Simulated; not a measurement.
# In4Ag2, PBE: a self-consistent calculation at fixed positions

Program: an electronic-structure code (development build), plane waves with its own PAW datasets. The cell is strained, with displaced atoms. It was generated, and needn't be a real material.

## Input

Lengths are in Å, energies in eV and positions fractional. Keys for the starting density, mixing and convergence are left out.

```yaml
crystal:
  lattice:
    - [-3.314522, 3.31734, 2.770842]
    - [3.267549, -3.379688, 2.789668]
    - [3.324652, 3.389818, -2.847179]
  atoms:
    - { symbol: In, position: [0.632484, 0.146747, 0.79618] }
    - { symbol: In, position: [0.145523, 0.322903, 0.497994] }
    - { symbol: In, position: [0.347686, 0.850123, 0.183998] }
    - { symbol: In, position: [0.848585, 0.661405, 0.51148] }
    - { symbol: Ag, position: [0.251444, 0.247032, 0.998162] }
    - { symbol: Ag, position: [0.758254, 0.75415, 0.013105] }
kpoints:
  mp_grid: { grid: [4, 4, 4], shift: [0.0, 0.5, 0.0] }
magnetization:
  spin_polarized: false
scf:
  occupations: { method: cold, width: 0.0234 }
  lower_state_search: "off"
hamiltonian:
  pseudopotentials: { kind: paw }
  xc: pbe
basis:
  ecutwfc: 420
```

## Result

- Free energy: -37572.1679 eV per cell, -6262.0280 eV per atom (its zero depends on the PAW datasets)
- Energy extrapolated to zero smearing: -37572.1679 eV per cell
- Valence electrons: 90
- k-points at the start of the run: 32
- Spin: not polarised

Electrons near each atom are the smooth valence density's integral over a sphere (radii in Å: In 1.40, Ag 1.40). The spheres may overlap, only waves up to 11 Å⁻¹ are summed, and the values aren't ionic charges.

| Atom | Electrons |
|---|---|
| In 1 | 11.50 |
| In 2 | 11.50 |
| In 3 | 11.51 |
| In 4 | 11.50 |
| Ag 5 | 18.26 |
| Ag 6 | 18.26 |

Long-wave Fourier components of the smooth valence density, as its integral over the cell times exp(-iG·r), in electrons:

| h k l | d, Å | Re | Im |
|---|---|---|---|
| 0 0 1 | 4.707 | 18.4 | -0.09 |
| 1 -1 0 | 4.694 | 19.8 | -2.16 |
| 0 1 -1 | 4.328 | -1.26 | 1.33 |
| 1 0 -1 | 4.286 | -1.64 | -0.53 |
| 1 0 0 | 4.233 | 0.09 | -0.56 |
| 0 1 0 | 4.214 | 2.81 | -0.35 |
| 1 -1 1 | 3.353 | 15.9 | -1.91 |
| 1 -1 -1 | 3.296 | 13.3 | 0.29 |
| 1 1 -1 | 2.779 | 4.19 | 1.48 |
| 0 1 -2 | 2.666 | -22.1 | 0.58 |
| 1 -2 1 | 2.644 | 20.3 | -0.61 |
| 1 0 -2 | 2.641 | 18.4 | -0.33 |
| 2 -1 0 | 2.616 | 22.0 | 0.81 |
| 2 -1 -1 | 2.615 | -20.0 | -0.55 |

This state isn't known to be the ground state.
